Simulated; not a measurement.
# Mn2Sb2I4Br2, a composed functional: a self-consistent calculation at fixed positions

Program: an electronic-structure code (development build), plane waves with its own PAW datasets. The cell is a crystal's, with a point defect. It was generated, and needn't be a real material.

## Input

Lengths are in Å, energies in eV and positions fractional. Keys for the starting density, mixing and convergence are left out.

```yaml
crystal:
  lattice:
    - [0.000982, 4.230479, -0.000463]
    - [6.959558, -2.113624, -0.002547]
    - [0.188003, 0.001195, -10.531635]
  atoms:
    - { symbol: Mn, position: [0.050273, 0.018474, 0.513395] }
    - { symbol: Sb, position: [0.250432, 0.57765, 0.811326] }
    - { symbol: Sb, position: [0.66128, 0.394103, 0.189027] }
    - { symbol: I, position: [0.937865, 0.837127, 0.759154] }
    - { symbol: I, position: [0.078096, 0.175286, 0.24856] }
    - { symbol: Br, position: [0.39307, 0.762686, 0.433374] }
    - { symbol: Br, position: [0.605201, 0.244879, 0.559435] }
    - { symbol: Mn, position: [0.349828, 0.716268, 0.034757] }
    - { symbol: I, position: [0.6163, 0.266024, 0.964281] }
    - { symbol: I, position: [0.986457, 0.979512, 0.99291] }
kpoints:
  mp_grid: { grid: [5, 3, 2], shift: [0.0, 0.5, 0.0] }
magnetization:
  spin_polarized: false
scf:
  occupations: { method: fermi_dirac }
  lower_state_search: "off"
hamiltonian:
  pseudopotentials: { kind: paw }
  xc: { exchange: pbe, correlation: none }
basis:
  ecutwfc: 420
```

## Result

- Free energy: -55755.9516 eV per cell, -5575.5952 eV per atom (its zero depends on the PAW datasets)
- Energy extrapolated to zero smearing: -55755.7014 eV per cell
- Valence electrons: 142
- k-points at the start of the run: 16
- Spin: not polarised

Electrons near each atom are the smooth valence density's integral over a sphere (radii in Å: Mn 1.40, Sb 1.40, I 1.40, Br 1.40). The spheres may overlap, only waves up to 11 Å⁻¹ are summed, and the values aren't ionic charges.

| Atom | Electrons |
|---|---|
| Mn 1 | 13.95 |
| Sb 2 | 13.10 |
| Sb 3 | 13.21 |
| I 4 | 15.23 |
| I 5 | 15.24 |
| Br 6 | 5.98 |
| Br 7 | 6.03 |
| Mn 8 | 14.14 |
| I 9 | 15.27 |
| I 10 | 15.29 |

Long-wave Fourier components of the smooth valence density, as its integral over the cell times exp(-iG·r), in electrons:

| h k l | d, Å | Re | Im |
|---|---|---|---|
| 0 0 1 | 10.532 | 31.1 | 2.09 |
| 0 1 0 | 6.959 | 17.4 | -3.61 |
| 0 1 1 | 5.855 | -38.5 | 3.93 |
| 0 1 -1 | 5.758 | 16.4 | 0.48 |
| 0 0 2 | 5.266 | 13.5 | 1.33 |
| 0 1 2 | 4.236 | 16.1 | 0.91 |
| 0 1 -2 | 4.163 | 28.2 | 1.62 |
| 1 0 0 | 4.048 | 17.3 | -7.09 |
| 1 -1 0 | 4.047 | 17.0 | -5.48 |
| 1 0 1 | 3.786 | -7.74 | 9.32 |
| 1 -1 -1 | 3.784 | -12.9 | 2.30 |
| 1 0 -1 | 3.772 | -12.3 | -3.90 |
| 1 -1 1 | 3.771 | -8.36 | -1.49 |
| 0 0 3 | 3.510 | -4.55 | 4.80 |

This state isn't known to be the ground state.
